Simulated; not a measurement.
# MnGa7N8, r2SCAN: a self-consistent calculation at fixed positions

Program: an electronic-structure code (development build), plane waves with its own PAW datasets. The cell is a crystal's, with a point defect. It was generated, and needn't be a real material.

## Input

Lengths are in Å, energies in eV and positions fractional. Keys for the starting density, mixing and convergence are left out.

```yaml
crystal:
  lattice:
    - [0.0, 4.56272663, 4.56272663]
    - [4.56272663, 0.0, 4.56272663]
    - [4.56272663, 4.56272663, 0.0]
  atoms:
    - { symbol: Mn, position: [0.0, 0.0, 0.0], spin: 4.0 }
    - { symbol: Ga, position: [0.0, 0.0, 0.5] }
    - { symbol: Ga, position: [0.0, 0.5, 0.0] }
    - { symbol: Ga, position: [0.0, 0.5, 0.5] }
    - { symbol: Ga, position: [0.5, 0.0, 0.0] }
    - { symbol: Ga, position: [0.5, 0.0, 0.5] }
    - { symbol: Ga, position: [0.5, 0.5, 0.0] }
    - { symbol: Ga, position: [0.5, 0.5, 0.5] }
    - { symbol: "N", position: [0.128317564, 0.128317564, 0.128317564] }
    - { symbol: "N", position: [0.128317564, 0.128317564, 0.615047307] }
    - { symbol: "N", position: [0.128317564, 0.615047307, 0.128317564] }
    - { symbol: "N", position: [0.125, 0.625, 0.625] }
    - { symbol: "N", position: [0.615047307, 0.128317564, 0.128317564] }
    - { symbol: "N", position: [0.625, 0.125, 0.625] }
    - { symbol: "N", position: [0.625, 0.625, 0.125] }
    - { symbol: "N", position: [0.625, 0.625, 0.625] }
kpoints:
  mp_grid: { grid: [4, 4, 4], shift: [0.0, 0.0, 0.0] }
magnetization:
  spin_polarized: true
scf:
  occupations: { method: fermi_dirac, width: 0.0834 }
hamiltonian:
  pseudopotentials: { kind: paw }
  xc: r2scan
basis:
  ecutwfc: 500
```

## Result

- Free energy: -33523.3133 eV per cell, -2095.2071 eV per atom (its zero depends on the PAW datasets)
- Energy extrapolated to zero smearing: -33523.2811 eV per cell
- Valence electrons: 146
- k-points at the start of the run: 8
- Spin: collinear
- Total spin moment of the cell: about 4.0 μB

Electrons near each atom are the smooth valence density's integral over a sphere (radii in Å: Mn 1.40, Ga 1.40, N 1.02). The spheres may overlap, only waves up to 11 Å⁻¹ are summed, and the values aren't ionic charges. The spin moments are the program's own, from other spheres that don't overlap.

| Atom | Electrons | Spin moment, μB |
|---|---|---|
| Mn 1 | 14.65 | 3.44 |
| Ga 2 | 12.78 | 0.01 |
| Ga 3 | 12.78 | 0.01 |
| Ga 4 | 12.78 | 0.01 |
| Ga 5 | 12.78 | 0.01 |
| Ga 6 | 12.78 | 0.01 |
| Ga 7 | 12.78 | 0.01 |
| Ga 8 | 12.77 | 0.00 |
| N 9 | 4.97 | -0.04 |
| N 10 | 4.97 | -0.04 |
| N 11 | 4.97 | -0.04 |
| N 12 | 4.98 | 0.00 |
| N 13 | 4.97 | -0.04 |
| N 14 | 4.98 | 0.00 |
| N 15 | 4.98 | 0.00 |
| N 16 | 4.98 | 0.00 |

Long-wave Fourier components of the smooth valence density, as its integral over the cell times exp(-iG·r), in electrons:

| h k l | d, Å | Re | Im |
|---|---|---|---|
| 0 0 1 | 5.269 | 1.36 | -0.41 |
| 0 1 0 | 5.269 | 1.36 | -0.41 |
| 1 0 0 | 5.269 | 1.36 | -0.41 |
| 1 1 1 | 5.269 | 1.36 | 0.41 |
| 0 1 1 | 4.563 | 0.93 | 0.00 |
| 1 0 1 | 4.563 | 0.93 | 0.00 |
| 1 1 0 | 4.563 | 0.93 | 0.00 |
| 0 1 -1 | 3.226 | 1.41 | 0.00 |
| 1 0 -1 | 3.226 | 1.41 | 0.00 |
| 1 1 2 | 3.226 | 1.41 | 0.00 |
| 1 -1 0 | 3.226 | 1.41 | 0.00 |
| 1 2 1 | 3.226 | 1.41 | 0.00 |
| 2 1 1 | 3.226 | 1.41 | 0.00 |
| 0 1 2 | 2.751 | 1.08 | 0.14 |

This state isn't known to be the ground state.
